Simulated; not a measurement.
# Li8Zn4Si4, r2SCAN: a self-consistent calculation at fixed positions

Program: an electronic-structure code (development build), plane waves with its own PAW datasets. The cell is a crystal's, with a point defect. It was generated, and needn't be a real material.

## Input

Lengths are in Å, energies in eV and positions fractional. Keys for the starting density, mixing and convergence are left out.

```yaml
crystal:
  lattice:
    - [4.20219, -0.010974, 0.000331]
    - [-2.110599, 3.630232, -0.002417]
    - [0.001282, -0.010066, 16.245993]
  atoms:
    - { symbol: Li, position: [0.328498, 0.668872, 0.040951] }
    - { symbol: Li, position: [0.6591, 0.344417, 0.954807] }
    - { symbol: Zn, position: [0.005825, 0.000263, 0.387113] }
    - { symbol: Zn, position: [0.988001, 0.994356, 0.617447] }
    - { symbol: Li, position: [0.313686, 0.662127, 0.541806] }
    - { symbol: Li, position: [0.667916, 0.338882, 0.458472] }
    - { symbol: Si, position: [0.991208, 0.005605, 0.134664] }
    - { symbol: Zn, position: [0.984983, 0.978071, 0.866306] }
    - { symbol: Si, position: [0.343665, 0.662089, 0.875633] }
    - { symbol: Zn, position: [0.648639, 0.3135, 0.127651] }
    - { symbol: Li, position: [0.322767, 0.661956, 0.709739] }
    - { symbol: Li, position: [0.675739, 0.317554, 0.288223] }
    - { symbol: Li, position: [0.327369, 0.671473, 0.210262] }
    - { symbol: Li, position: [0.672755, 0.340947, 0.793103] }
    - { symbol: Si, position: [0.325759, 0.678648, 0.372311] }
    - { symbol: Si, position: [0.674819, 0.340198, 0.621442] }
kpoints:
  mp_grid: { grid: [5, 5, 2], shift: [0.0, 0.5, 0.5] }
magnetization:
  spin_polarized: false
scf:
  occupations: { method: fermi_dirac }
  lower_state_search: "off"
hamiltonian:
  pseudopotentials: { kind: paw }
  xc: r2scan
basis:
  ecutwfc: 500
```

## Result

- Free energy: -17504.4898 eV per cell, -1094.0306 eV per atom (its zero depends on the PAW datasets)
- Energy extrapolated to zero smearing: -17504.4685 eV per cell
- Valence electrons: 88
- k-points at the start of the run: 25
- Spin: not polarised

Electrons near each atom are the smooth valence density's integral over a sphere (radii in Å: Li 1.40, Zn 1.40, Si 1.40). The spheres may overlap, only waves up to 11 Å⁻¹ are summed, and the values aren't ionic charges.

| Atom | Electrons |
|---|---|
| Li 1 | 2.70 |
| Li 2 | 2.71 |
| Zn 3 | 11.46 |
| Zn 4 | 11.48 |
| Li 5 | 2.82 |
| Li 6 | 2.82 |
| Si 7 | 3.33 |
| Zn 8 | 11.50 |
| Si 9 | 3.46 |
| Zn 10 | 11.58 |
| Li 11 | 2.70 |
| Li 12 | 2.71 |
| Li 13 | 2.83 |
| Li 14 | 2.80 |
| Si 15 | 3.41 |
| Si 16 | 3.42 |

Long-wave Fourier components of the smooth valence density, as the integral over the cell of the density times exp(-iG·r), in electrons:

| h k l | d, Å | Re | Im |
|---|---|---|---|
| 0 0 1 | 16.246 | -1.72 | 0.33 |
| 0 0 2 | 8.123 | 0.69 | 0.06 |
| 0 0 3 | 5.415 | -5.12 | -0.48 |
| 0 0 4 | 4.061 | -37.5 | -0.11 |
| 1 -1 0 | 3.644 | 13.5 | -6.90 |
| 1 0 0 | 3.627 | 13.7 | 7.11 |
| 0 1 0 | 3.625 | 14.9 | -5.36 |
| 1 -1 1 | 3.556 | -13.3 | 4.57 |
| 1 -1 -1 | 3.555 | -4.04 | -13.8 |
| 1 0 -1 | 3.541 | -13.2 | -4.52 |
| 1 0 1 | 3.540 | -7.25 | 13.6 |
| 0 1 -1 | 3.539 | -2.28 | -11.4 |
| 0 1 1 | 3.537 | -14.9 | 2.92 |
| 1 -1 2 | 3.326 | -2.04 | 11.3 |

This state isn't known to be the ground state.
